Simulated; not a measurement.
# V2Zr2Si2, r2SCAN: a self-consistent calculation at fixed positions

Program: an electronic-structure code (development build), plane waves with its own PAW datasets. The cell is strained, with displaced atoms. It was generated, and needn't be a real material.

## Input

Lengths are in Å, energies in eV and positions fractional. Keys for the starting density, mixing and convergence are left out.

```yaml
crystal:
  lattice:
    - [3.877494, -0.032229, 0.0562]
    - [-0.032229, 3.774286, -0.089911]
    - [0.109692, -0.175491, 7.253992]
  atoms:
    - { symbol: V, position: [0.979964, 0.901281, 0.997603] }
    - { symbol: V, position: [0.505034, 0.45947, 0.954456] }
    - { symbol: Zr, position: [0.557933, 0.974238, 0.629921] }
    - { symbol: Zr, position: [0.949872, 0.455371, 0.375092] }
    - { symbol: Si, position: [0.545948, 0.994535, 0.294231] }
    - { symbol: Si, position: [0.117127, 0.406102, 0.728853] }
kpoints:
  mp_grid: { grid: [5, 5, 3], shift: [0.0, 0.5, 0.5] }
magnetization:
  spin_polarized: false
scf:
  occupations: { method: fermi_dirac }
  lower_state_search: "off"
hamiltonian:
  pseudopotentials: { kind: paw }
  xc: r2scan
basis:
  ecutwfc: 500
```

## Result

- Free energy: -15503.1562 eV per cell, -2583.8594 eV per atom (its zero depends on the PAW datasets)
- Energy extrapolated to zero smearing: -15503.0781 eV per cell
- Valence electrons: 58
- k-points at the start of the run: 38
- Spin: not polarised

Electrons near each atom are the smooth valence density's integral over a sphere (radii in Å: V 1.40, Zr 1.40, Si 1.40). The spheres may overlap, only waves up to 11 Å⁻¹ are summed, and the values aren't ionic charges.

| Atom | Electrons |
|---|---|
| V 1 | 12.05 |
| V 2 | 12.23 |
| Zr 3 | 10.28 |
| Zr 4 | 10.16 |
| Si 5 | 3.69 |
| Si 6 | 3.83 |

Long-wave Fourier components of the smooth valence density, as its integral over the cell times exp(-iG·r), in electrons:

| h k l | d, Å | Re | Im |
|---|---|---|---|
| 0 0 1 | 7.245 | 7.44 | 3.89 |
| 1 0 0 | 3.876 | -0.42 | 5.94 |
| 0 1 0 | 3.771 | -0.96 | 1.33 |
| 0 0 2 | 3.623 | 13.8 | 5.95 |
| 1 0 1 | 3.460 | 1.55 | -11.0 |
| 0 1 -1 | 3.412 | -0.69 | -0.57 |
| 1 0 -1 | 3.377 | -0.79 | 7.40 |
| 0 1 1 | 3.281 | -1.99 | 8.08 |
| 1 -1 0 | 2.724 | 3.43 | -2.26 |
| 1 0 2 | 2.686 | 1.38 | 6.50 |
| 1 1 0 | 2.682 | 2.20 | 5.39 |
| 0 1 -2 | 2.677 | -3.31 | 16.3 |
| 1 0 -2 | 2.609 | 1.69 | -3.55 |
| 1 -1 1 | 2.597 | 18.1 | -4.26 |

This state isn't known to be the ground state.
